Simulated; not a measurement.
# Ni8P8Pd4, PBE: a self-consistent calculation at fixed positions

Program: an electronic-structure code (development build), plane waves with its own PAW datasets. The cell is a known structure type with other elements put in, then strained and with its atoms displaced. It was generated, and needn't be a real material.

## Input

Lengths are in Å, energies in eV and positions fractional. Keys for the starting density, mixing and convergence are left out.

```yaml
crystal:
  lattice:
    - [2.009291, 5.223672, 4.546483]
    - [5.534384, -1.562555, 4.529023]
    - [1.945819, 1.777563, -4.565186]
  atoms:
    - { symbol: Ni, position: [0.36839, 0.42763, 0.324359], spin: 2.0 }
    - { symbol: Ni, position: [0.400969, 0.912255, 0.830225], spin: 2.0 }
    - { symbol: Ni, position: [0.873736, 0.190412, 0.568605], spin: 2.0 }
    - { symbol: Ni, position: [0.86885, 0.68718, 0.052728], spin: 2.0 }
    - { symbol: Ni, position: [0.107877, 0.3441, 0.921912], spin: 2.0 }
    - { symbol: Ni, position: [0.127752, 0.817195, 0.482675], spin: 2.0 }
    - { symbol: Ni, position: [0.614337, 0.094387, 0.211982], spin: 2.0 }
    - { symbol: Ni, position: [0.623593, 0.586795, 0.681563], spin: 2.0 }
    - { symbol: P, position: [0.175256, 0.103821, 0.560567] }
    - { symbol: P, position: [0.19199, 0.594471, 0.025639] }
    - { symbol: P, position: [0.702919, 0.34821, 0.282095] }
    - { symbol: P, position: [0.68513, 0.857761, 0.796072] }
    - { symbol: P, position: [0.331114, 0.148697, 0.209132] }
    - { symbol: P, position: [0.29699, 0.682743, 0.738121] }
    - { symbol: P, position: [0.779343, 0.426048, 0.977398] }
    - { symbol: P, position: [0.81233, 0.895256, 0.506669] }
    - { symbol: Pd, position: [0.004395, 0.000708, 0.981662], spin: 1.0 }
    - { symbol: Pd, position: [0.959604, 0.540527, 0.48955], spin: 1.0 }
    - { symbol: Pd, position: [0.481448, 0.238067, 0.754726], spin: 1.0 }
    - { symbol: Pd, position: [0.516022, 0.73154, 0.247363], spin: 1.0 }
kpoints:
  mp_grid: { grid: [3, 3, 4], shift: [0.5, 0.0, 0.0] }
magnetization:
  spin_polarized: true
scf:
  occupations: { method: fermi_dirac }
hamiltonian:
  pseudopotentials: { kind: paw }
  xc: pbe
basis:
  ecutwfc: 420
```

## Result

- Free energy: -80654.8651 eV per cell, -4032.7433 eV per atom (its zero depends on the PAW datasets)
- Energy extrapolated to zero smearing: -80654.7159 eV per cell
- Valence electrons: 256
- k-points at the start of the run: 19
- Spin: collinear, with every site's spin moment under 0.01 μB

Electrons near each atom are the smooth valence density's integral over a sphere (radii in Å: Ni 1.38, P 1.39, Pd 1.40). The spheres may overlap, only waves up to 11 Å⁻¹ are summed, and the values aren't ionic charges.

| Atom | Electrons |
|---|---|
| Ni 1 | 18.56 |
| Ni 2 | 19.11 |
| Ni 3 | 18.70 |
| Ni 4 | 18.69 |
| Ni 5 | 18.65 |
| Ni 6 | 18.89 |
| Ni 7 | 18.82 |
| Ni 8 | 18.85 |
| P 9 | 5.51 |
| P 10 | 5.49 |
| P 11 | 5.63 |
| P 12 | 6.23 |
| P 13 | 5.76 |
| P 14 | 6.23 |
| P 15 | 5.57 |
| P 16 | 5.51 |
| Pd 17 | 17.35 |
| Pd 18 | 17.46 |
| Pd 19 | 17.33 |
| Pd 20 | 17.41 |

Long-wave Fourier components of the smooth valence density, as its integral over the cell times exp(-iG·r), in electrons:

| h k l | d, Å | Re | Im |
|---|---|---|---|
| 1 0 0 | 6.441 | -2.42 | 6.21 |
| 0 1 0 | 6.301 | -3.77 | 6.65 |
| 1 1 0 | 5.870 | -5.06 | -0.52 |
| 0 0 1 | 4.969 | -1.86 | 8.22 |
| 1 1 -1 | 4.556 | -65.4 | -2.61 |
| 0 1 -1 | 4.554 | 7.00 | -6.60 |
| 1 0 -1 | 4.057 | -4.96 | -9.04 |
| 1 0 1 | 3.822 | 2.99 | 4.21 |
| 1 -1 0 | 3.792 | -0.52 | -4.18 |
| 2 1 0 | 3.512 | 11.6 | -4.41 |
| 0 1 1 | 3.467 | 24.8 | 4.63 |
| 1 2 0 | 3.444 | 56.3 | 0.54 |
| 1 2 -1 | 3.410 | 8.92 | -2.94 |
| 1 1 1 | 3.317 | -0.65 | -2.43 |

This state isn't known to be the ground state.
